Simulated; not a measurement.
# Rh4Sn4, HSE06: a self-consistent calculation at fixed positions

Program: an electronic-structure code (development build), plane waves with its own PAW datasets. The cell is a known structure type with other elements put in, then strained and with its atoms displaced. It was generated, and needn't be a real material.

## Input

Lengths are in Å, energies in eV and positions fractional. Keys for the starting density, mixing and convergence are left out.

```yaml
crystal:
  lattice:
    - [6.863474, 0.003436, -0.135617]
    - [0.003022, 6.146283, -0.093522]
    - [-0.068018, -0.053324, 3.606573]
  atoms:
    - { symbol: Rh, position: [0.191394, 0.954674, 0.303715] }
    - { symbol: Rh, position: [0.747188, 0.978819, 0.777875] }
    - { symbol: Rh, position: [0.656674, 0.539149, 0.734183] }
    - { symbol: Rh, position: [0.316152, 0.498604, 0.264525] }
    - { symbol: Sn, position: [0.551495, 0.168978, 0.351498] }
    - { symbol: Sn, position: [0.418396, 0.75711, 0.740033] }
    - { symbol: Sn, position: [0.096717, 0.287032, 0.76252] }
    - { symbol: Sn, position: [0.95481, 0.714397, 0.28433] }
kpoints:
  mp_grid: { grid: [2, 2, 3], shift: [0, 0, 0] }
magnetization:
  spin_polarized: false
scf:
  occupations: { method: fermi_dirac, width: 0.0404 }
hamiltonian:
  pseudopotentials: { kind: paw }
  xc: hse06
basis:
  ecutwfc: 420
```

## Result

The hybrid ran on the mesh above. Its free energy and density were then corrected to a 3×3×5 mesh, by adding the change that a PBE run showed between the two meshes.

- Free energy: -49732.0245 eV per cell, -6216.5031 eV per atom (its zero depends on the PAW datasets)
- Valence electrons: 124
- k-points at the start of the run: 8
- Spin: not polarised

Electrons near each atom are the smooth valence density's integral over a sphere (radii in Å: Rh 1.40, Sn 1.40). The spheres may overlap, only waves up to 11 Å⁻¹ are summed, and the values aren't ionic charges.

| Atom | Electrons |
|---|---|
| Rh 1 | 16.72 |
| Rh 2 | 16.47 |
| Rh 3 | 16.60 |
| Rh 4 | 16.62 |
| Sn 5 | 12.48 |
| Sn 6 | 13.10 |
| Sn 7 | 12.21 |
| Sn 8 | 12.55 |

Long-wave Fourier components of the smooth valence density, as the integral over the cell of the density times exp(-iG·r), in electrons:

| h k l | d, Å | Re | Im |
|---|---|---|---|
| 1 0 0 | 6.860 | -10.0 | -5.94 |
| 0 1 0 | 6.144 | 0.66 | 11.4 |
| 1 1 0 | 4.577 | 6.19 | 5.52 |
| 1 -1 0 | 4.576 | 9.67 | 4.47 |
| 0 0 1 | 3.603 | -11.8 | 2.49 |
| 2 0 0 | 3.430 | -10.7 | -12.1 |
| 1 0 -1 | 3.242 | 31.3 | 11.1 |
| 0 1 -1 | 3.150 | -2.37 | 2.27 |
| 1 0 1 | 3.140 | -23.2 | -4.50 |
| 0 2 0 | 3.072 | 13.0 | -2.38 |
| 0 1 1 | 3.068 | -1.23 | -1.50 |
| 2 1 0 | 2.995 | -24.0 | -9.16 |
| 2 -1 0 | 2.995 | 12.3 | -4.84 |
| 1 1 -1 | 2.900 | -28.7 | 4.21 |

This state isn't known to be the ground state.
